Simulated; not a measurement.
# Mo2Te2Co2, LDA: a self-consistent calculation at fixed positions

Program: an electronic-structure code (development build), plane waves with its own PAW datasets. The cell matches entry 1521136 of the Crystallography Open Database, at 0.981 times its volume per atom.

## Input

Lengths are in Å, energies in eV and positions fractional. Keys for the starting density, mixing and convergence are left out.

```yaml
crystal:
  lattice:
    - [5.20894398, 0.0, 0.0]
    - [0.0, 5.01899317, 0.0]
    - [0.0, 0.0, 8.78542367]
  atoms:
    - { symbol: Mo, position: [0.0, 0.0, 0.5498] }
    - { symbol: Mo, position: [0.5, 0.5, 0.4502] }
    - { symbol: Te, position: [0.0, 0.0, 0.0127] }
    - { symbol: Te, position: [0.5, 0.5, 0.9873] }
    - { symbol: Co, position: [0.0, 0.5, 0.2725] }
    - { symbol: Co, position: [0.5, 0.0, 0.7275] }
kpoints:
  mp_grid: { grid: [4, 4, 2], shift: [0.5, 0.5, 0.5] }
magnetization:
  spin_polarized: false
scf:
  occupations: { method: fermi_dirac }
  lower_state_search: "off"
hamiltonian:
  pseudopotentials: { kind: paw }
  xc: lda
basis:
  ecutwfc: 420
```

## Result

- Free energy: -33445.8497 eV per cell, -5574.3083 eV per atom (its zero depends on the PAW datasets)
- Energy extrapolated to zero smearing: -33445.5410 eV per cell
- Valence electrons: 94
- k-points at the start of the run: 4
- Spin: not polarised

Electrons near each atom are the smooth valence density's integral over a sphere (radii in Å: Mo 1.40, Te 1.40, Co 1.39). The spheres may overlap, only waves up to 11 Å⁻¹ are summed, and the values aren't ionic charges.

| Atom | Electrons |
|---|---|
| Mo 1 | 11.91 |
| Mo 2 | 11.91 |
| Te 3 | 13.79 |
| Te 4 | 13.79 |
| Co 5 | 15.87 |
| Co 6 | 15.87 |

Long-wave Fourier components of the smooth valence density, as its integral over the cell times exp(-iG·r), in electrons:

| h k l | d, Å | Re | Im |
|---|---|---|---|
| 0 0 1 | 8.785 | 0.45 | 0.00 |
| 1 0 1 | 4.481 | 0.00 | -24.5 |
| 1 0 -1 | 4.481 | 0.00 | 24.5 |
| 0 0 2 | 4.393 | 12.5 | 0.00 |
| 0 1 1 | 4.358 | 0.00 | 33.0 |
| 0 1 -1 | 4.358 | 0.00 | -33.0 |
| 1 1 0 | 3.614 | 12.1 | 0.00 |
| 1 -1 0 | 3.614 | 12.1 | 0.00 |
| 1 0 2 | 3.358 | 0.00 | -5.48 |
| 1 0 -2 | 3.358 | 0.00 | 5.48 |
| 1 1 1 | 3.342 | 8.15 | 0.00 |
| 1 1 -1 | 3.342 | 8.15 | 0.00 |
| 1 -1 1 | 3.342 | 8.15 | 0.00 |
| 1 -1 -1 | 3.342 | 8.15 | 0.00 |

This state isn't known to be the ground state.
